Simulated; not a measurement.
# F6CdSnTeGe2Eu2, a composed functional: a self-consistent calculation at fixed positions

Program: an electronic-structure code (development build), plane waves with its own PAW datasets. The cell is a stack of two films. It was generated, and needn't be a real material.

## Input

Lengths are in Å, energies in eV and positions fractional. Keys for the starting density, mixing and convergence are left out.

```yaml
crystal:
  lattice:
    - [4.658204, 0.060721, -0.005582]
    - [-2.252771, 5.853142, 0.04433]
    - [-0.010611, 0.06282, 9.028374]
  atoms:
    - { symbol: F, position: [0.948877, 0.330403, 0.127168] }
    - { symbol: F, position: [0.810717, 0.169325, 0.416302] }
    - { symbol: F, position: [0.321039, 0.208716, 0.328313] }
    - { symbol: F, position: [0.447695, 0.806592, 0.224064] }
    - { symbol: F, position: [0.933872, 0.637455, 0.404762] }
    - { symbol: F, position: [0.053636, 0.886518, 0.04176] }
    - { symbol: Cd, position: [0.714988, 0.584638, 0.174494] }
    - { symbol: Sn, position: [0.338463, 0.903537, 0.409096] }
    - { symbol: Te, position: [0.290417, 0.752695, 0.738298] }
    - { symbol: Ge, position: [0.560185, 0.27066, 0.86455] }
    - { symbol: Ge, position: [0.029293, 0.175554, 0.626289] }
    - { symbol: Eu, position: [0.617703, 0.332305, 0.589393] }
    - { symbol: Eu, position: [0.976124, 0.088372, 0.885398] }
kpoints:
  mp_grid: { grid: [4, 3, 2], shift: [0.0, 0.5, 0.0] }
magnetization:
  spin_polarized: false
scf:
  occupations: { method: fermi_dirac, width: 0.0233 }
  lower_state_search: standard
hamiltonian:
  pseudopotentials: { kind: paw }
  xc: { exchange: r2scan, correlation: pbesol }
basis:
  ecutwfc: 500
```

## Result

- Free energy: -52381.9541 eV per cell, -4029.3811 eV per atom (its zero depends on the PAW datasets)
- Energy extrapolated to zero smearing: -52381.9530 eV per cell
- Valence electrons: 154
- k-points at the start of the run: 14
- Spin: not polarised

Electrons near each atom are the smooth valence density's integral over a sphere (radii in Å: F 0.96, Cd 1.40, Sn 1.40, Te 1.40, Ge 1.40, Eu 1.40). The spheres may overlap, only waves up to 11 Å⁻¹ are summed, and the values aren't ionic charges.

| Atom | Electrons |
|---|---|
| F 1 | 6.67 |
| F 2 | 6.77 |
| F 3 | 6.74 |
| F 4 | 6.79 |
| F 5 | 6.78 |
| F 6 | 6.79 |
| Cd 7 | 18.41 |
| Sn 8 | 12.50 |
| Te 9 | 14.05 |
| Ge 10 | 13.18 |
| Ge 11 | 13.35 |
| Eu 12 | 15.13 |
| Eu 13 | 15.19 |

Long-wave Fourier components of the smooth valence density, as its integral over the cell times exp(-iG·r), in electrons:

| h k l | d, Å | Re | Im |
|---|---|---|---|
| 0 0 1 | 9.028 | -7.53 | 2.58 |
| 0 1 0 | 5.882 | 8.42 | -16.9 |
| 0 1 1 | 4.960 | 20.5 | 19.8 |
| 0 1 -1 | 4.897 | -24.9 | -6.26 |
| 0 0 2 | 4.514 | -11.0 | 0.29 |
| 1 0 0 | 4.369 | 3.03 | 8.02 |
| 1 -1 0 | 4.292 | -5.96 | -20.5 |
| 1 0 1 | 3.937 | 19.4 | 12.1 |
| 1 0 -1 | 3.929 | -3.25 | 4.30 |
| 1 -1 -1 | 3.888 | 27.1 | 4.50 |
| 1 -1 1 | 3.865 | 7.22 | -2.15 |
| 0 1 2 | 3.605 | 15.2 | 10.1 |
| 0 1 -2 | 3.557 | 5.98 | -40.5 |
| 1 0 2 | 3.144 | 28.0 | 1.63 |

This state isn't known to be the ground state.
